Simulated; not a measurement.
# Hg2Cl7PdRb2, r2SCAN: a self-consistent calculation at fixed positions

Program: an electronic-structure code (development build), plane waves with its own PAW datasets. The cell is a crystal's, with a point defect. It was generated, and needn't be a real material.

## Input

Lengths are in Å, energies in eV and positions fractional. Keys for the starting density, mixing and convergence are left out.

```yaml
crystal:
  lattice:
    - [5.704409, 3.506249, 0.126646]
    - [5.641781, -3.401101, -0.201926]
    - [3.387892, -0.414573, -9.675652]
  atoms:
    - { symbol: Hg, position: [0.127289, 0.130904, 0.597664] }
    - { symbol: Hg, position: [0.896759, 0.857191, 0.395171] }
    - { symbol: Cl, position: [0.928805, 0.914735, 0.699207] }
    - { symbol: Cl, position: [0.052868, 0.107173, 0.30847] }
    - { symbol: Cl, position: [0.916882, 0.366879, 0.886772] }
    - { symbol: Cl, position: [0.110457, 0.605277, 0.120054] }
    - { symbol: Cl, position: [0.355368, 0.908613, 0.879503] }
    - { symbol: Pd, position: [0.984849, 0.008466, 0.99081] }
    - { symbol: Rb, position: [0.398675, 0.385752, 0.824535] }
    - { symbol: Rb, position: [0.658758, 0.596171, 0.151379] }
    - { symbol: Cl, position: [0.352312, 0.344629, 0.512066] }
    - { symbol: Cl, position: [0.69436, 0.640788, 0.510738] }
kpoints:
  mp_grid: { grid: [3, 3, 2], shift: [0.5, 0.5, 0.5] }
magnetization:
  spin_polarized: false
scf:
  occupations: { method: fermi_dirac }
  lower_state_search: "off"
hamiltonian:
  pseudopotentials: { kind: paw }
  xc: r2scan
basis:
  ecutwfc: 500
```

## Result

- Free energy: -48794.5392 eV per cell, -4066.2116 eV per atom (its zero depends on the PAW datasets)
- Energy extrapolated to zero smearing: -48794.4767 eV per cell
- Valence electrons: 125
- k-points at the start of the run: 9
- Spin: not polarised

Electrons near each atom are the smooth valence density's integral over a sphere (radii in Å: Hg 1.40, Cl 1.28, Pd 1.40, Rb 1.40). The spheres may overlap, only waves up to 11 Å⁻¹ are summed, and the values aren't ionic charges.

| Atom | Electrons |
|---|---|
| Hg 1 | 18.61 |
| Hg 2 | 18.71 |
| Cl 3 | 6.27 |
| Cl 4 | 6.32 |
| Cl 5 | 6.40 |
| Cl 6 | 6.26 |
| Cl 7 | 6.26 |
| Pd 8 | 17.46 |
| Rb 9 | 7.45 |
| Rb 10 | 7.46 |
| Cl 11 | 6.22 |
| Cl 12 | 6.25 |

Long-wave Fourier components of the smooth valence density, as its integral over the cell times exp(-iG·r), in electrons:

| h k l | d, Å | Re | Im |
|---|---|---|---|
| 0 0 1 | 9.621 | -7.67 | 6.40 |
| 1 0 0 | 5.918 | 43.8 | -2.86 |
| 0 1 0 | 5.661 | 26.1 | 0.86 |
| 0 1 1 | 5.540 | 12.6 | 6.52 |
| 1 1 1 | 5.529 | 28.2 | -3.43 |
| 1 1 0 | 5.337 | 14.7 | -4.79 |
| 1 0 1 | 5.301 | 12.7 | -5.15 |
| 1 0 -1 | 4.815 | -18.1 | 5.09 |
| 0 0 2 | 4.810 | 22.4 | 5.53 |
| 0 1 -1 | 4.410 | -24.0 | -3.35 |
| 1 1 2 | 4.388 | -14.8 | 1.56 |
| 0 1 2 | 4.242 | 3.16 | 7.23 |
| 1 1 -1 | 4.113 | 4.86 | -4.70 |
| 1 0 2 | 3.946 | 2.03 | 1.57 |

This state isn't known to be the ground state.
